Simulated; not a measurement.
# Nb4Hg4Si4Zn, BLYP: a self-consistent calculation at fixed positions

Program: an electronic-structure code (development build), plane waves with its own PAW datasets. The cell is a crystal's, with a point defect. It was generated, and needn't be a real material.

## Input

Lengths are in Å, energies in eV and positions fractional. Keys for the starting density, mixing and convergence are left out.

```yaml
crystal:
  lattice:
    - [7.202725, 0.001421, -0.000669]
    - [0.000846, 4.288774, 0.000307]
    - [-0.000768, 0.000591, 8.263062]
  atoms:
    - { symbol: Nb, position: [0.024237, 0.246229, 0.157852] }
    - { symbol: Nb, position: [0.457203, 0.757896, 0.662293] }
    - { symbol: Nb, position: [0.512087, 0.237475, 0.324949] }
    - { symbol: Nb, position: [0.982084, 0.762267, 0.816892] }
    - { symbol: Hg, position: [0.136845, 0.269557, 0.566533] }
    - { symbol: Hg, position: [0.347765, 0.735004, 0.061692] }
    - { symbol: Hg, position: [0.634876, 0.273498, 0.94044] }
    - { symbol: Hg, position: [0.851632, 0.744909, 0.434728] }
    - { symbol: Si, position: [0.7684, 0.263046, 0.620674] }
    - { symbol: Si, position: [0.735013, 0.76865, 0.138862] }
    - { symbol: Si, position: [0.290233, 0.213688, 0.873751] }
    - { symbol: Si, position: [0.232679, 0.753801, 0.357823] }
    - { symbol: Zn, position: [0.68128, 0.72005, 0.861076] }
kpoints:
  mp_grid: { grid: [3, 4, 2], shift: [0.5, 0.5, 0.5] }
magnetization:
  spin_polarized: false
scf:
  occupations: { method: fermi_dirac }
  lower_state_search: "off"
hamiltonian:
  pseudopotentials: { kind: paw }
  xc: blyp
basis:
  ecutwfc: 420
```

## Result

- Free energy: -79497.0242 eV per cell, -6115.1557 eV per atom (its zero depends on the PAW datasets)
- Energy extrapolated to zero smearing: -79496.8309 eV per cell
- Valence electrons: 160
- k-points at the start of the run: 12
- Spin: not polarised

Electrons near each atom are the smooth valence density's integral over a sphere (radii in Å: Nb 1.40, Hg 1.40, Si 1.40, Zn 1.40). The spheres may overlap, only waves up to 11 Å⁻¹ are summed, and the values aren't ionic charges.

| Atom | Electrons |
|---|---|
| Nb 1 | 10.99 |
| Nb 2 | 11.20 |
| Nb 3 | 11.00 |
| Nb 4 | 11.26 |
| Hg 5 | 18.70 |
| Hg 6 | 18.77 |
| Hg 7 | 19.15 |
| Hg 8 | 18.73 |
| Si 9 | 3.22 |
| Si 10 | 3.37 |
| Si 11 | 3.31 |
| Si 12 | 3.22 |
| Zn 13 | 13.01 |

Long-wave Fourier components of the smooth valence density, as its integral over the cell times exp(-iG·r), in electrons:

| h k l | d, Å | Re | Im |
|---|---|---|---|
| 0 0 1 | 8.263 | 7.44 | 8.53 |
| 1 0 0 | 7.203 | -4.59 | 7.14 |
| 1 0 -1 | 5.430 | -17.3 | 6.85 |
| 1 0 1 | 5.429 | -29.1 | 2.64 |
| 0 1 0 | 4.289 | -5.26 | 10.1 |
| 0 0 2 | 4.131 | 21.7 | 6.86 |
| 0 1 1 | 3.807 | -10.6 | 2.21 |
| 0 1 -1 | 3.806 | 6.62 | 6.18 |
| 1 1 0 | 3.686 | -6.53 | -4.41 |
| 1 -1 0 | 3.684 | 8.81 | 1.43 |
| 2 0 0 | 3.601 | 5.33 | -5.31 |
| 1 0 -2 | 3.584 | 37.5 | 5.60 |
| 1 0 2 | 3.583 | -38.1 | -7.04 |
| 1 1 1 | 3.366 | 37.3 | -7.44 |

This state isn't known to be the ground state.
